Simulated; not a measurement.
# Ca4Si4Mg4, PBE: a self-consistent calculation at fixed positions

Program: an electronic-structure code (development build), plane waves with its own PAW datasets. The cell is strained, with displaced atoms. It was generated, and needn't be a real material.

## Input

Lengths are in Å, energies in eV and positions fractional. Keys for the starting density, mixing and convergence are left out.

```yaml
crystal:
  lattice:
    - [7.708578, 0.068748, -0.044998]
    - [0.040716, 4.316956, 0.083571]
    - [-0.050052, 0.156958, 8.134277]
  atoms:
    - { symbol: Ca, position: [0.979644, 0.23601, 0.666698] }
    - { symbol: Ca, position: [0.491154, 0.727376, 0.18458] }
    - { symbol: Ca, position: [0.523719, 0.143037, 0.81224] }
    - { symbol: Ca, position: [0.983435, 0.708334, 0.314777] }
    - { symbol: Si, position: [0.279616, 0.260248, 0.391968] }
    - { symbol: Si, position: [0.220716, 0.680439, 0.853149] }
    - { symbol: Si, position: [0.771372, 0.312826, 0.114095] }
    - { symbol: Si, position: [0.739704, 0.774268, 0.614397] }
    - { symbol: Mg, position: [0.127845, 0.16714, 0.070129] }
    - { symbol: Mg, position: [0.338646, 0.735908, 0.573921] }
    - { symbol: Mg, position: [0.627242, 0.23463, 0.394834] }
    - { symbol: Mg, position: [0.869405, 0.700264, 0.941021] }
kpoints:
  mp_grid: { grid: [3, 4, 3], shift: [0.0, 0.5, 0.5] }
magnetization:
  spin_polarized: false
scf:
  occupations: { method: fermi_dirac }
  lower_state_search: "off"
hamiltonian:
  pseudopotentials: { kind: paw }
  xc: pbe
basis:
  ecutwfc: 420
```

## Result

- Free energy: -17508.8816 eV per cell, -1459.0735 eV per atom (its zero depends on the PAW datasets)
- Energy extrapolated to zero smearing: -17508.8602 eV per cell
- Valence electrons: 96
- k-points at the start of the run: 18
- Spin: not polarised

Electrons near each atom are the smooth valence density's integral over a sphere (radii in Å: Ca 1.40, Si 1.40, Mg 1.40). The spheres may overlap, only waves up to 11 Å⁻¹ are summed, and the values aren't ionic charges.

| Atom | Electrons |
|---|---|
| Ca 1 | 8.51 |
| Ca 2 | 8.49 |
| Ca 3 | 8.46 |
| Ca 4 | 8.50 |
| Si 5 | 3.27 |
| Si 6 | 3.21 |
| Si 7 | 3.39 |
| Si 8 | 3.25 |
| Mg 9 | 8.94 |
| Mg 10 | 9.10 |
| Mg 11 | 9.07 |
| Mg 12 | 9.16 |

Long-wave Fourier components of the smooth valence density, as the integral over the cell of the density times exp(-iG·r), in electrons:

| h k l | d, Å | Re | Im |
|---|---|---|---|
| 0 0 1 | 8.129 | -0.24 | -1.93 |
| 1 0 0 | 7.707 | 1.63 | 1.84 |
| 1 0 -1 | 5.628 | 6.76 | 0.64 |
| 1 0 1 | 5.558 | 8.77 | 3.08 |
| 0 1 0 | 4.314 | 2.11 | 1.89 |
| 0 0 2 | 4.065 | 0.28 | -0.72 |
| 0 1 1 | 3.873 | 5.26 | 4.91 |
| 2 0 0 | 3.854 | 14.0 | 1.37 |
| 1 1 0 | 3.795 | -0.75 | -2.01 |
| 0 1 -1 | 3.751 | -1.99 | -2.52 |
| 1 -1 0 | 3.735 | -6.45 | -2.80 |
| 1 0 -2 | 3.614 | 16.9 | 0.71 |
| 1 0 2 | 3.577 | -7.70 | -5.97 |
| 2 0 -1 | 3.499 | 12.1 | 0.29 |

This state isn't known to be the ground state.
